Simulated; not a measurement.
# CuMnF2, r2SCAN with spin-orbit coupling: a self-consistent calculation at fixed positions

Program: an electronic-structure code (development build), plane waves with its own PAW datasets. The cell is a known structure type with other elements put in, then strained and with its atoms displaced. It was generated, and needn't be a real material.

## Input

Lengths are in Å, energies in eV and positions fractional. Keys for the starting density, mixing and convergence are left out.

```yaml
crystal:
  lattice:
    - [-0.013138, 3.065399, 0.004315]
    - [2.949308, -1.545296, -0.021389]
    - [1.621976, -0.015312, -6.032826]
  atoms:
    - { symbol: Cu, position: [0.541544, 0.035459, 0.506361], spin: 1, spin_axis: [0.25964, -0.00245, -0.9657] }
    - { symbol: Mn, position: [0.913499, 0.937277, 0.043047], spin: -4.5, spin_axis: [0.25964, -0.00245, -0.9657] }
    - { symbol: F, position: [0.344314, 0.76225, 0.855331] }
    - { symbol: F, position: [0.581405, 0.142548, 0.16121] }
kpoints:
  mp_grid: { grid: [7, 6, 3], shift: [0.5, 0.0, 0.0] }
magnetization:
  noncollinear: true
  spin_orbit: true
scf:
  occupations: { method: fermi_dirac }
hamiltonian:
  pseudopotentials: { kind: paw_fr }
  xc: r2scan
basis:
  ecutwfc: 500
```

## Result

- Free energy: -12150.9745 eV per cell, -3037.7436 eV per atom (its zero depends on the PAW datasets)
- Energy extrapolated to zero smearing: -12150.9629 eV per cell
- Valence electrons: 48
- k-points at the start of the run: 126
- Spin: spinor wavefunctions
- Total spin moment of the cell: about (-1.3, 0.0, 4.7) μB

Electrons near each atom are the smooth valence density's integral over a sphere (radii in Å: Cu 1.40, Mn 1.40, F 0.96). The spheres may overlap, only waves up to 11 Å⁻¹ are summed, and the values aren't ionic charges. The spin moments are the program's own, under a smooth weight round each atom that overlaps its neighbours', so an atom can show some of a neighbour's spin and they needn't add up to the total.

| Atom | Electrons | Spin moment (x, y, z), μB |
|---|---|---|
| Cu 1 | 18.21 | 0.00, 0.00, 0.00 |
| Mn 2 | 14.91 | -1.11, 0.01, 4.11 |
| F 3 | 6.78 | -0.10, 0.00, 0.37 |
| F 4 | 6.92 | -0.21, 0.00, 0.78 |

Long-wave Fourier components of the smooth valence density, as its integral over the cell times exp(-iG·r), in electrons:

| h k l | d, Å | Re | Im |
|---|---|---|---|
| 0 0 1 | 6.022 | 2.67 | -3.21 |
| 0 0 2 | 3.011 | 19.8 | -6.05 |
| 0 1 1 | 2.878 | -9.48 | 3.52 |
| 0 1 0 | 2.837 | 26.8 | 1.87 |
| 1 -1 0 | 2.705 | -13.5 | 2.58 |
| 1 0 0 | 2.688 | -12.4 | 6.84 |
| 1 -1 -1 | 2.596 | 20.6 | 3.93 |
| 1 0 1 | 2.576 | 23.3 | -1.24 |
| 0 1 2 | 2.409 | 12.0 | -7.07 |
| 1 -1 1 | 2.357 | 13.4 | -1.10 |
| 1 0 -1 | 2.349 | 9.79 | 1.02 |
| 0 1 -1 | 2.338 | 2.85 | 10.9 |
| 1 -1 -2 | 2.156 | 0.40 | 4.97 |
| 1 0 2 | 2.141 | 4.37 | 5.04 |

This state isn't known to be the ground state.
